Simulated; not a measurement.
# Co2O4, HSE06: a self-consistent calculation at fixed positions

Program: an electronic-structure code (development build), plane waves with its own PAW datasets. The cell is a known structure type with other elements put in, at an estimated volume. It was generated, and needn't be a real material.

## Input

Lengths are in Å, energies in eV and positions fractional. Keys for the starting density, mixing and convergence are left out.

```yaml
crystal:
  lattice:
    - [0.0, 3.572148, 0.0]
    - [3.572148, 0.0, 0.0]
    - [1.786074, 1.786074, -4.486732]
  atoms:
    - { symbol: Co, position: [0.0, 0.0, 0.0], spin: 3.0 }
    - { symbol: Co, position: [0.75, 0.25, 0.5], spin: 3.0 }
    - { symbol: O, position: [0.2, 0.2, 0.6] }
    - { symbol: O, position: [0.95, 0.45, 0.1] }
    - { symbol: O, position: [0.55, 0.05, 0.9] }
    - { symbol: O, position: [0.8, 0.8, 0.4] }
kpoints:
  mp_grid: { grid: [5, 5, 4], shift: [0, 0, 0] }
magnetization:
  spin_polarized: true
scf:
  occupations: { method: fermi_dirac }
hamiltonian:
  pseudopotentials: { kind: paw }
  xc: hse06
basis:
  ecutwfc: 420
```

## Result

- Free energy: -12510.5727 eV per cell, -2085.0954 eV per atom (its zero depends on the PAW datasets)
- Energy extrapolated to zero smearing: -12510.5703 eV per cell
- Valence electrons: 58
- k-points at the start of the run: 33
- Spin: collinear
- Total spin moment of the cell: about 2.0 μB

Electrons near each atom are the smooth valence density's integral over a sphere (radii in Å: Co 1.39, O 0.95). The spheres may overlap, only waves up to 11 Å⁻¹ are summed, and the values aren't ionic charges. The spin moments are the program's own, from other spheres that don't overlap.

| Atom | Electrons | Spin moment, μB |
|---|---|---|
| Co 1 | 18.63 | 0.61 |
| Co 2 | 18.63 | 0.61 |
| O 3 | 5.75 | 0.17 |
| O 4 | 5.75 | 0.17 |
| O 5 | 5.75 | 0.17 |
| O 6 | 5.75 | 0.17 |

Long-wave Fourier components of the smooth valence density, as the integral over the cell of the density times exp(-iG·r), in electrons:

| h k l | d, Å | Re | Im |
|---|---|---|---|
| 0 1 0 | 3.319 | 15.8 | -15.8 |
| 0 1 1 | 3.319 | 15.8 | 15.8 |
| 1 0 0 | 3.319 | 15.8 | 15.8 |
| 1 0 1 | 3.319 | 15.8 | -15.8 |
| 0 1 2 | 2.293 | 4.74 | -4.74 |
| 0 1 -1 | 2.293 | 4.74 | 4.74 |
| 1 0 2 | 2.293 | 4.74 | 4.74 |
| 1 0 -1 | 2.293 | 4.74 | -4.74 |
| 0 0 2 | 2.243 | 25.0 | 0.00 |
| 1 1 0 | 2.201 | 9.55 | 0.00 |
| 1 1 2 | 2.201 | 9.55 | 0.00 |
| 1 -1 1 | 2.201 | 9.55 | 0.00 |
| 1 -1 -1 | 2.201 | 9.55 | 0.00 |
| 0 2 1 | 1.786 | 27.3 | 0.00 |

This state isn't known to be the ground state. A hybrid can settle in a wrong state on a partly filled d or f shell, so these values are doubtful.
